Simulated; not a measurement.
# Ga2Rh2, r2SCAN: a self-consistent calculation at fixed positions

Program: an electronic-structure code (development build), plane waves with its own PAW datasets. The cell is strained, with displaced atoms. It was generated, and needn't be a real material.

## Input

Lengths are in Å, energies in eV and positions fractional. Keys for the starting density, mixing and convergence are left out.

```yaml
crystal:
  lattice:
    - [6.019481, -0.168046, -0.019477]
    - [-0.084023, 2.99082, -0.03574]
    - [-0.009739, -0.03574, 2.957042]
  atoms:
    - { symbol: Ga, position: [0.005462, 0.002869, 0.019271] }
    - { symbol: Ga, position: [0.49461, 0.982816, 0.97094] }
    - { symbol: Rh, position: [0.260481, 0.510758, 0.548031] }
    - { symbol: Rh, position: [0.756378, 0.545506, 0.491111] }
kpoints:
  mp_grid: { grid: [3, 6, 6], shift: [0.5, 0.5, 0.0] }
magnetization:
  spin_polarized: false
scf:
  occupations: { method: fermi_dirac }
  lower_state_search: "off"
hamiltonian:
  pseudopotentials: { kind: paw }
  xc: r2scan
basis:
  ecutwfc: 500
```

## Result

- Free energy: -20413.6520 eV per cell, -5103.4130 eV per atom (its zero depends on the PAW datasets)
- Energy extrapolated to zero smearing: -20413.6291 eV per cell
- Valence electrons: 60
- k-points at the start of the run: 54
- Spin: not polarised

Electrons near each atom are the smooth valence density's integral over a sphere (radii in Å: Ga 1.40, Rh 1.40). The spheres may overlap, only waves up to 11 Å⁻¹ are summed, and the values aren't ionic charges.

| Atom | Electrons |
|---|---|
| Ga 1 | 12.48 |
| Ga 2 | 12.58 |
| Rh 3 | 16.66 |
| Rh 4 | 16.57 |

Long-wave Fourier components of the smooth valence density, as the integral over the cell of the density times exp(-iG·r), in electrons:

| h k l | d, Å | Re | Im |
|---|---|---|---|
| 1 0 0 | 6.012 | -0.39 | -0.77 |
| 2 0 0 | 3.006 | -3.29 | 2.30 |
| 0 1 0 | 2.987 | -2.91 | 4.62 |
| 0 0 1 | 2.956 | -2.96 | 3.15 |
| 1 -1 0 | 2.737 | 2.43 | 0.81 |
| 1 0 -1 | 2.661 | -3.15 | 1.78 |
| 1 0 1 | 2.645 | 3.73 | -3.78 |
| 1 1 0 | 2.617 | -1.71 | -1.20 |
| 2 -1 0 | 2.181 | 29.8 | 0.39 |
| 0 1 -1 | 2.127 | 28.5 | -0.55 |
| 2 0 -1 | 2.116 | 28.7 | -0.21 |
| 2 0 1 | 2.100 | 27.7 | -2.76 |
| 0 1 1 | 2.076 | 27.3 | -3.09 |
| 2 1 0 | 2.062 | 27.3 | -3.24 |

This state isn't known to be the ground state.
